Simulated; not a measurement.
# O6WBa2Ni, PBE: a self-consistent calculation at fixed positions

Program: an electronic-structure code (development build), plane waves with its own PAW datasets. The cell is a slab in vacuum. It was generated, and needn't be a real material.

## Input

Lengths are in Å, energies in eV and positions fractional. Keys for the starting density, mixing and convergence are left out.

```yaml
crystal:
  lattice:
    - [5.715351, 0.0, 0.0]
    - [2.839519, -4.9529, 0.0]
    - [0.0, 0.0, 20.66928398]
  atoms:
    - { symbol: O, position: [0.524555, 0.089721, 0.57649945] }
    - { symbol: O, position: [0.081934, 0.513352, 0.57133334] }
    - { symbol: O, position: [0.928081, 0.357484, 0.46046403] }
    - { symbol: O, position: [0.389967, 0.905203, 0.47932672] }
    - { symbol: O, position: [0.346052, 0.386946, 0.47917637] }
    - { symbol: O, position: [0.003192, 0.068302, 0.5755762] }
    - { symbol: W, position: [0.191209, 0.216578, 0.52268701] }
    - { symbol: Ba, position: [0.530941, 0.564104, 0.58876176] }
    - { symbol: Ba, position: [0.888656, 0.868062, 0.46632193] }
    - { symbol: Ni, position: [0.50247, 0.576036, 0.41123824] }
kpoints:
  mp_grid: { grid: [4, 4, 1], shift: [0.5, 0.5, 0.0] }
magnetization:
  spin_polarized: false
scf:
  occupations: { method: fermi_dirac }
  lower_state_search: "off"
hamiltonian:
  pseudopotentials: { kind: paw }
  xc: pbe
efield:
  axis: 3
  dipole_correction: true
basis:
  ecutwfc: 420
```

## Result

- Free energy: -31529.2326 eV per cell, -3152.9233 eV per atom (its zero depends on the PAW datasets)
- Energy extrapolated to zero smearing: -31529.0265 eV per cell
- Valence electrons: 88
- k-points at the start of the run: 8
- Spin: not polarised

Electrons near each atom are the smooth valence density's integral over a sphere (radii in Å: O 0.95, W 1.40, Ba 1.40, Ni 1.38). The spheres may overlap, only waves up to 11 Å⁻¹ are summed, and the values aren't ionic charges.

| Atom | Electrons |
|---|---|
| O 1 | 5.57 |
| O 2 | 5.75 |
| O 3 | 5.71 |
| O 4 | 5.78 |
| O 5 | 5.73 |
| O 6 | 5.60 |
| W 7 | 14.19 |
| Ba 8 | 7.34 |
| Ba 9 | 7.39 |
| Ni 10 | 17.00 |

Long-wave Fourier components of the smooth valence density, as its integral over the cell times exp(-iG·r), in electrons:

| h k l | d, Å | Re | Im |
|---|---|---|---|
| 0 0 1 | 20.669 | -80.2 | 0.72 |
| 0 0 2 | 10.335 | 59.6 | -0.88 |
| 0 0 3 | 6.890 | -32.6 | 0.24 |
| 0 0 4 | 5.167 | 7.10 | 0.96 |
| 1 0 0 | 4.958 | -10.9 | -11.9 |
| 0 1 0 | 4.953 | -12.3 | -5.40 |
| 1 1 0 | 4.943 | 3.64 | -11.3 |
| 1 0 1 | 4.822 | 10.3 | 18.4 |
| 1 0 -1 | 4.822 | 6.27 | 5.20 |
| 0 1 1 | 4.816 | 15.8 | 13.0 |
| 0 1 -1 | 4.816 | 3.77 | -0.71 |
| 1 1 1 | 4.807 | -4.61 | 2.89 |
| 1 1 -1 | 4.807 | 2.07 | 16.9 |
| 1 0 2 | 4.470 | -5.38 | -22.9 |

This state isn't known to be the ground state.
